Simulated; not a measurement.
# Si2Ru2La, PBEsol with spin-orbit coupling: a self-consistent calculation at fixed positions

Program: an electronic-structure code (development build), plane waves with its own PAW datasets. The cell is a crystal's, with a point defect. It was generated, and needn't be a real material.

## Input

Lengths are in Å, energies in eV and positions fractional. Keys for the starting density, mixing and convergence are left out.

```yaml
crystal:
  lattice:
    - [2.974755, 5.225015, -0.044312]
    - [-3.080807, 5.286244, -0.023678]
    - [-0.011066, -0.021052, 3.211824]
  atoms:
    - { symbol: Si, position: [0.343139, 0.310525, 0.061033] }
    - { symbol: Si, position: [0.678256, 0.67966, 0.985954] }
    - { symbol: Ru, position: [0.447975, 0.498948, 0.435088] }
    - { symbol: Ru, position: [0.496594, 0.030509, 0.465031] }
    - { symbol: La, position: [0.032808, 0.003166, 0.023168] }
kpoints:
  mp_grid: { grid: [4, 4, 6], shift: [0.0, 0.5, 0.0] }
magnetization:
  noncollinear: true
  spin_orbit: true
scf:
  occupations: { method: cold, width: 0.0228 }
hamiltonian:
  pseudopotentials: { kind: paw_fr }
  xc: pbesol
basis:
  ecutwfc: 420
```

## Result

- Free energy: -19044.2280 eV per cell, -3808.8456 eV per atom (its zero depends on the PAW datasets)
- Energy extrapolated to zero smearing: -19044.2281 eV per cell
- Valence electrons: 51
- k-points at the start of the run: 48
- Spin: spinor wavefunctions, with every site's spin moment under 0.01 μB

Electrons near each atom are the smooth valence density's integral over a sphere (radii in Å: Si 1.40, Ru 1.40, La 1.40). The spheres may overlap, only waves up to 11 Å⁻¹ are summed, and the values aren't ionic charges.

| Atom | Electrons |
|---|---|
| Si 1 | 5.19 |
| Si 2 | 3.26 |
| Ru 3 | 15.46 |
| Ru 4 | 15.66 |
| La 5 | 8.24 |

Long-wave Fourier components of the smooth valence density, as its integral over the cell times exp(-iG·r), in electrons:

| h k l | d, Å | Re | Im |
|---|---|---|---|
| 0 1 0 | 5.293 | 5.23 | -2.90 |
| 1 1 0 | 5.255 | 3.65 | 5.16 |
| 1 0 0 | 5.201 | -21.4 | -6.03 |
| 0 0 1 | 3.212 | -12.7 | -7.54 |
| 1 2 0 | 3.059 | -12.4 | -0.87 |
| 1 -1 0 | 3.027 | 5.69 | -0.14 |
| 2 1 0 | 3.006 | 7.55 | -9.33 |
| 1 1 -1 | 2.756 | 1.51 | -3.17 |
| 1 0 -1 | 2.748 | 20.5 | -2.84 |
| 0 1 -1 | 2.746 | 3.23 | 0.43 |
| 0 1 1 | 2.745 | 1.60 | 2.91 |
| 1 1 1 | 2.724 | 5.02 | -6.57 |
| 1 0 1 | 2.717 | 16.9 | 7.29 |
| 0 2 0 | 2.646 | 18.6 | -3.24 |

This state isn't known to be the ground state.
